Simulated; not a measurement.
# Ba2Bi2O6, PBE: a self-consistent calculation at fixed positions

Program: an electronic-structure code (development build), plane waves with its own PAW datasets. The cell matches entry 2100572 of the Crystallography Open Database, at 1.010 times its volume per atom.

## Input

Lengths are in Å, energies in eV and positions fractional. Keys for the starting density, mixing and convergence are left out.

```yaml
crystal:
  lattice:
    - [0.0, 4.403192, 4.403192]
    - [4.403192, 0.0, 4.403192]
    - [4.403192, 4.403192, 0.0]
  atoms:
    - { symbol: Ba, position: [0.25, 0.25, 0.25] }
    - { symbol: Ba, position: [0.75, 0.75, 0.75] }
    - { symbol: Bi, position: [0.0, 0.0, 0.0] }
    - { symbol: Bi, position: [0.5, 0.5, 0.5] }
    - { symbol: O, position: [0.7393, 0.2607, 0.2607] }
    - { symbol: O, position: [0.2607, 0.7393, 0.2607] }
    - { symbol: O, position: [0.2607, 0.7393, 0.7393] }
    - { symbol: O, position: [0.7393, 0.2607, 0.7393] }
    - { symbol: O, position: [0.2607, 0.2607, 0.7393] }
    - { symbol: O, position: [0.7393, 0.7393, 0.2607] }
kpoints:
  mp_grid: { grid: [4, 4, 4], shift: [0.0, 0.0, 0.0] }
magnetization:
  spin_polarized: false
scf:
  occupations: { method: fermi_dirac }
  lower_state_search: "off"
hamiltonian:
  pseudopotentials: { kind: paw }
  xc: pbe
basis:
  ecutwfc: 420
```

## Result

- Free energy: -40099.7359 eV per cell, -4009.9736 eV per atom (its zero depends on the PAW datasets)
- Energy extrapolated to zero smearing: -40099.7240 eV per cell
- Valence electrons: 86
- k-points at the start of the run: 8
- Spin: not polarised

Electrons near each atom are the smooth valence density's integral over a sphere (radii in Å: Ba 1.40, Bi 1.40, O 0.95). The spheres may overlap, only waves up to 11 Å⁻¹ are summed, and the values aren't ionic charges.

| Atom | Electrons |
|---|---|
| Ba 1 | 7.30 |
| Ba 2 | 7.30 |
| Bi 3 | 12.73 |
| Bi 4 | 13.18 |
| O 5 | 5.63 |
| O 6 | 5.63 |
| O 7 | 5.63 |
| O 8 | 5.63 |
| O 9 | 5.63 |
| O 10 | 5.63 |

Long-wave Fourier components of the smooth valence density, as the integral over the cell of the density times exp(-iG·r), in electrons:

| h k l | d, Å | Re | Im |
|---|---|---|---|
| 0 0 1 | 5.084 | -2.21 | 0.00 |
| 0 1 0 | 5.084 | -2.21 | 0.00 |
| 1 0 0 | 5.084 | -2.21 | 0.00 |
| 1 1 1 | 5.084 | -2.21 | 0.00 |
| 0 1 1 | 4.403 | 20.5 | 0.00 |
| 1 0 1 | 4.403 | 20.5 | 0.00 |
| 1 1 0 | 4.403 | 20.5 | 0.00 |
| 0 1 -1 | 3.114 | 14.3 | 0.00 |
| 1 0 -1 | 3.114 | 14.3 | 0.00 |
| 1 1 2 | 3.114 | 14.3 | 0.00 |
| 1 2 1 | 3.114 | 14.3 | 0.00 |
| 1 -1 0 | 3.114 | 14.3 | 0.00 |
| 2 1 1 | 3.114 | 14.3 | 0.00 |
| 0 1 2 | 2.655 | 0.60 | 0.00 |

This state isn't known to be the ground state.
